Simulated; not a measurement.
# Si4Y4Pd4, r2SCAN: a self-consistent calculation at fixed positions

Program: an electronic-structure code (development build), plane waves with its own PAW datasets. The cell is a slab in vacuum. It was generated, and needn't be a real material.

## Input

Lengths are in Å, energies in eV and positions fractional. Keys for the starting density, mixing and convergence are left out.

```yaml
crystal:
  lattice:
    - [4.166846, 0.0, 0.0]
    - [-0.033656, -7.383342, 0.0]
    - [0.0, 0.0, 14.523666]
  atoms:
    - { symbol: Si, position: [0.095717, 0.757981, 0.128722] }
    - { symbol: Si, position: [0.562295, 0.777952, 0.382475] }
    - { symbol: Si, position: [0.562877, 0.267321, 0.051706] }
    - { symbol: Si, position: [0.076165, 0.271425, 0.288696] }
    - { symbol: "Y", position: [0.590698, 0.014045, 0.211918] }
    - { symbol: "Y", position: [0.096528, 0.001241, 0.461145] }
    - { symbol: "Y", position: [0.557722, 0.510128, 0.207511] }
    - { symbol: "Y", position: [0.09306, 0.506638, 0.458525] }
    - { symbol: Pd, position: [0.078093, 0.231971, 0.133652] }
    - { symbol: Pd, position: [0.585558, 0.233779, 0.384203] }
    - { symbol: Pd, position: [0.580064, 0.728329, 0.042499] }
    - { symbol: Pd, position: [0.099733, 0.730918, 0.287042] }
kpoints:
  mp_grid: { grid: [4, 3, 1], shift: [0.5, 0.5, 0.0] }
magnetization:
  spin_polarized: false
scf:
  occupations: { method: fermi_dirac, width: 0.0473 }
  lower_state_search: "off"
hamiltonian:
  pseudopotentials: { kind: paw }
  xc: r2scan
basis:
  ecutwfc: 500
```

## Result

- Free energy: -45942.0688 eV per cell, -3828.5057 eV per atom (its zero depends on the PAW datasets)
- Energy extrapolated to zero smearing: -45942.0448 eV per cell
- Valence electrons: 132
- k-points at the start of the run: 6
- Spin: not polarised

Electrons near each atom are the smooth valence density's integral over a sphere (radii in Å: Si 1.40, Y 1.40, Pd 1.40). The spheres may overlap, only waves up to 11 Å⁻¹ are summed, and the values aren't ionic charges.

| Atom | Electrons |
|---|---|
| Si 1 | 3.52 |
| Si 2 | 3.43 |
| Si 3 | 3.17 |
| Si 4 | 3.65 |
| Y 5 | 8.90 |
| Y 6 | 8.81 |
| Y 7 | 8.94 |
| Y 8 | 8.75 |
| Pd 9 | 17.63 |
| Pd 10 | 17.43 |
| Pd 11 | 17.25 |
| Pd 12 | 17.64 |

Long-wave Fourier components of the smooth valence density, as its integral over the cell times exp(-iG·r), in electrons:

| h k l | d, Å | Re | Im |
|---|---|---|---|
| 0 0 1 | 14.524 | -1.01 | -82.7 |
| 0 1 0 | 7.383 | -0.75 | -0.12 |
| 0 0 2 | 7.262 | -0.61 | -1.10 |
| 0 1 1 | 6.582 | -5.10 | 10.7 |
| 0 1 -1 | 6.582 | 0.05 | 10.4 |
| 0 1 2 | 5.177 | 0.37 | 0.69 |
| 0 1 -2 | 5.177 | -0.48 | -0.53 |
| 0 0 3 | 4.841 | -2.90 | -24.0 |
| 1 0 0 | 4.167 | -2.18 | -2.88 |
| 0 1 3 | 4.048 | -19.9 | 17.4 |
| 0 1 -3 | 4.048 | 14.1 | 21.0 |
| 1 0 1 | 4.005 | -13.7 | 5.83 |
| 1 0 -1 | 4.005 | -7.09 | 7.99 |
| 0 2 0 | 3.692 | -33.5 | -13.4 |

This state isn't known to be the ground state.
